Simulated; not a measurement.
# N2Lu2Tl2, a composed functional: a self-consistent calculation at fixed positions

Program: an electronic-structure code (development build), plane waves with its own PAW datasets. The cell is a known structure type with other elements put in, at an estimated volume. It was generated, and needn't be a real material.

## Input

Lengths are in Å, energies in eV and positions fractional. Keys for the starting density, mixing and convergence are left out.

```yaml
crystal:
  lattice:
    - [3.84205, 0.0, 0.0]
    - [0.0, 3.426746, 0.0]
    - [0.0, 0.0, 8.73016]
  atoms:
    - { symbol: "N", position: [0.0, 0.0, 0.97] }
    - { symbol: "N", position: [0.5, 0.5, 0.03] }
    - { symbol: Lu, position: [0.0, 0.5, 0.08] }
    - { symbol: Lu, position: [0.5, 0.0, 0.92] }
    - { symbol: Tl, position: [0.0, 0.0, 0.315] }
    - { symbol: Tl, position: [0.5, 0.5, 0.685] }
kpoints:
  mp_grid: { grid: [3, 4, 1], shift: [0, 0, 0] }
magnetization:
  spin_polarized: false
scf:
  occupations: { method: fermi_dirac, width: 0.0237 }
hamiltonian:
  pseudopotentials: { kind: paw }
  xc:
    exchange: pbe
    correlation: pbe
    exx: { coeff: 0.451, omega: 0.169 }
basis:
  ecutwfc: 420
```

## Result

The hybrid ran on the mesh above. Its free energy and density were then corrected to a 5×5×2 mesh, by adding the change that a PBE run showed between the two meshes.

- Free energy: -53129.4857 eV per cell, -8854.9143 eV per atom (its zero depends on the PAW datasets)
- Valence electrons: 86
- k-points at the start of the run: 6
- Spin: not polarised

Electrons near each atom are the smooth valence density's integral over a sphere (radii in Å: N 1.02, Lu 1.40, Tl 1.40). The spheres may overlap, only waves up to 11 Å⁻¹ are summed, and the values aren't ionic charges.

| Atom | Electrons |
|---|---|
| N 1 | 5.41 |
| N 2 | 5.41 |
| Lu 3 | 24.45 |
| Lu 4 | 24.45 |
| Tl 5 | 11.31 |
| Tl 6 | 11.31 |

Long-wave Fourier components of the smooth valence density, as its integral over the cell times exp(-iG·r), in electrons:

| h k l | d, Å | Re | Im |
|---|---|---|---|
| 0 0 1 | 8.730 | 41.6 | 0.00 |
| 0 0 2 | 4.365 | 17.4 | 0.00 |
| 1 0 1 | 3.517 | 0.00 | -31.4 |
| 1 0 -1 | 3.517 | 0.00 | 31.4 |
| 0 1 1 | 3.190 | 0.00 | 5.36 |
| 0 1 -1 | 3.190 | 0.00 | -5.36 |
| 0 0 3 | 2.910 | 20.6 | 0.00 |
| 1 0 2 | 2.884 | 0.00 | -16.5 |
| 1 0 -2 | 2.884 | 0.00 | 16.5 |
| 0 1 2 | 2.695 | 0.00 | 38.5 |
| 0 1 -2 | 2.695 | 0.00 | -38.5 |
| 1 1 0 | 2.557 | -13.6 | 0.00 |
| 1 -1 0 | 2.557 | -13.6 | 0.00 |
| 1 1 1 | 2.454 | -24.9 | 0.00 |

This state isn't known to be the ground state.
